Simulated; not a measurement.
# Ni2S2TlFe4Hg4, r2SCAN: a self-consistent calculation at fixed positions

Program: an electronic-structure code (development build), plane waves with its own PAW datasets. The cell is a stack of two films. It was generated, and needn't be a real material.

## Input

Lengths are in Å, energies in eV and positions fractional. Keys for the starting density, mixing and convergence are left out.

```yaml
crystal:
  lattice:
    - [3.954347, 0.123117, 0.022887]
    - [-0.761104, 6.141786, 0.086244]
    - [0.067728, 0.171418, 11.800547]
  atoms:
    - { symbol: Ni, position: [0.334943, 0.110634, 0.292778] }
    - { symbol: Ni, position: [0.817453, 0.034969, 0.125737] }
    - { symbol: S, position: [0.197097, 0.819408, 0.161315] }
    - { symbol: S, position: [0.930982, 0.312674, 0.247502] }
    - { symbol: Tl, position: [0.522213, 0.489114, 0.04159] }
    - { symbol: Fe, position: [0.11638, 0.754581, 0.505632] }
    - { symbol: Fe, position: [0.587613, 0.766458, 0.799783] }
    - { symbol: Fe, position: [0.08823, 0.236445, 0.520518] }
    - { symbol: Fe, position: [0.573218, 0.252377, 0.811859] }
    - { symbol: Hg, position: [0.577484, 0.987112, 0.60763] }
    - { symbol: Hg, position: [0.119979, 0.995576, 0.895268] }
    - { symbol: Hg, position: [0.576986, 0.500459, 0.423094] }
    - { symbol: Hg, position: [0.104856, 0.510921, 0.706319] }
kpoints:
  mp_grid: { grid: [5, 3, 2], shift: [0.0, 0.0, 0.5] }
magnetization:
  spin_polarized: false
scf:
  occupations: { method: fermi_dirac, width: 0.0183 }
  lower_state_search: "off"
hamiltonian:
  pseudopotentials: { kind: paw }
  xc: r2scan
basis:
  ecutwfc: 500
```

## Result

- Free energy: -98199.9205 eV per cell, -7553.8400 eV per atom (its zero depends on the PAW datasets)
- Energy extrapolated to zero smearing: -98199.9054 eV per cell
- Valence electrons: 205
- k-points at the start of the run: 15
- Spin: not polarised

Electrons near each atom are the smooth valence density's integral over a sphere (radii in Å: Ni 1.38, S 1.32, Tl 1.40, Fe 1.40, Hg 1.40). The spheres may overlap, only waves up to 11 Å⁻¹ are summed, and the values aren't ionic charges.

| Atom | Electrons |
|---|---|
| Ni 1 | 17.38 |
| Ni 2 | 17.52 |
| S 3 | 5.28 |
| S 4 | 5.31 |
| Tl 5 | 11.14 |
| Fe 6 | 15.21 |
| Fe 7 | 15.28 |
| Fe 8 | 15.20 |
| Fe 9 | 15.22 |
| Hg 10 | 18.68 |
| Hg 11 | 18.64 |
| Hg 12 | 18.61 |
| Hg 13 | 18.63 |

Long-wave Fourier components of the smooth valence density, as its integral over the cell times exp(-iG·r), in electrons:

| h k l | d, Å | Re | Im |
|---|---|---|---|
| 0 0 1 | 11.796 | -19.7 | 22.2 |
| 0 1 0 | 6.161 | 21.4 | -11.9 |
| 0 0 2 | 5.898 | -2.52 | 1.08 |
| 0 1 1 | 5.527 | 2.94 | -7.09 |
| 0 1 -1 | 5.397 | 32.3 | 6.11 |
| 0 1 2 | 4.323 | -0.26 | -1.62 |
| 0 1 -2 | 4.200 | -10.3 | 19.0 |
| 1 0 0 | 3.939 | -11.3 | -8.47 |
| 0 0 3 | 3.932 | -35.1 | -7.15 |
| 1 0 1 | 3.753 | -2.67 | 12.1 |
| 1 0 -1 | 3.720 | -1.54 | 17.5 |
| 1 -1 0 | 3.467 | 6.72 | -2.30 |
| 0 1 3 | 3.359 | -6.73 | 43.3 |
| 1 -1 -1 | 3.329 | 30.4 | 19.0 |

This state isn't known to be the ground state.
